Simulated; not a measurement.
# Al3Ir5, a composed functional: a self-consistent calculation at fixed positions

Program: an electronic-structure code (development build), plane waves with its own PAW datasets. The cell is a known structure type with other elements put in, at an estimated volume. It was generated, and needn't be a real material.

## Input

Lengths are in Å, energies in eV and positions fractional. Keys for the starting density, mixing and convergence are left out.

```yaml
crystal:
  lattice:
    - [3.88314365, 3.59738375, 0.0]
    - [3.88314365, -3.59738375, 0.0]
    - [0.0, 0.0, -3.81786858]
  atoms:
    - { symbol: Al, position: [0.25, 0.25, 0.5] }
    - { symbol: Al, position: [0.75, 0.75, 0.5] }
    - { symbol: Ir, position: [0.5, 0.0, 0.0] }
    - { symbol: Ir, position: [0.0, 0.5, 0.0] }
    - { symbol: Ir, position: [0.5, 0.5, 0.0] }
    - { symbol: Al, position: [0.0, 0.0, 0.0] }
    - { symbol: Ir, position: [0.225, 0.775, 0.5] }
    - { symbol: Ir, position: [0.775, 0.225, 0.5] }
kpoints:
  mp_grid: { grid: [4, 4, 5], shift: [0.0, 0.0, 0.0] }
magnetization:
  spin_polarized: false
scf:
  occupations: { method: tetrahedron }
  lower_state_search: "off"
hamiltonian:
  pseudopotentials: { kind: paw }
  xc: { exchange: { rpw86: 0.85, pbe: 0.15 }, correlation: pbesol }
basis:
  ecutwfc: 420
```

## Result

- Free energy: -61728.3347 eV per cell, -7716.0418 eV per atom (its zero depends on the PAW datasets)
- Valence electrons: 94
- k-points at the start of the run: 21
- Spin: not polarised

Electrons near each atom are the smooth valence density's integral over a sphere (radii in Å: Al 1.40, Ir 1.40). The spheres may overlap, only waves up to 11 Å⁻¹ are summed, and the values aren't ionic charges.

| Atom | Electrons |
|---|---|
| Al 1 | 2.79 |
| Al 2 | 2.79 |
| Ir 3 | 16.34 |
| Ir 4 | 16.34 |
| Ir 5 | 16.25 |
| Al 6 | 3.00 |
| Ir 7 | 16.34 |
| Ir 8 | 16.34 |

Long-wave Fourier components of the smooth valence density, as its integral over the cell times exp(-iG·r), in electrons:

| h k l | d, Å | Re | Im |
|---|---|---|---|
| 0 1 0 | 5.278 | -7.85 | 0.00 |
| 1 0 0 | 5.278 | -7.85 | 0.00 |
| 1 1 0 | 3.883 | 11.0 | 0.00 |
| 0 0 1 | 3.818 | 11.0 | 0.00 |
| 1 -1 0 | 3.597 | -30.8 | 0.00 |
| 0 1 1 | 3.093 | -12.9 | 0.00 |
| 0 1 -1 | 3.093 | -12.9 | 0.00 |
| 1 0 1 | 3.093 | -12.9 | 0.00 |
| 1 0 -1 | 3.093 | -12.9 | 0.00 |
| 1 1 1 | 2.722 | -25.9 | 0.00 |
| 1 1 -1 | 2.722 | -25.9 | 0.00 |
| 0 2 0 | 2.639 | 9.30 | 0.00 |
| 2 0 0 | 2.639 | 9.30 | 0.00 |
| 1 -1 1 | 2.618 | 7.47 | 0.00 |

This state isn't known to be the ground state.
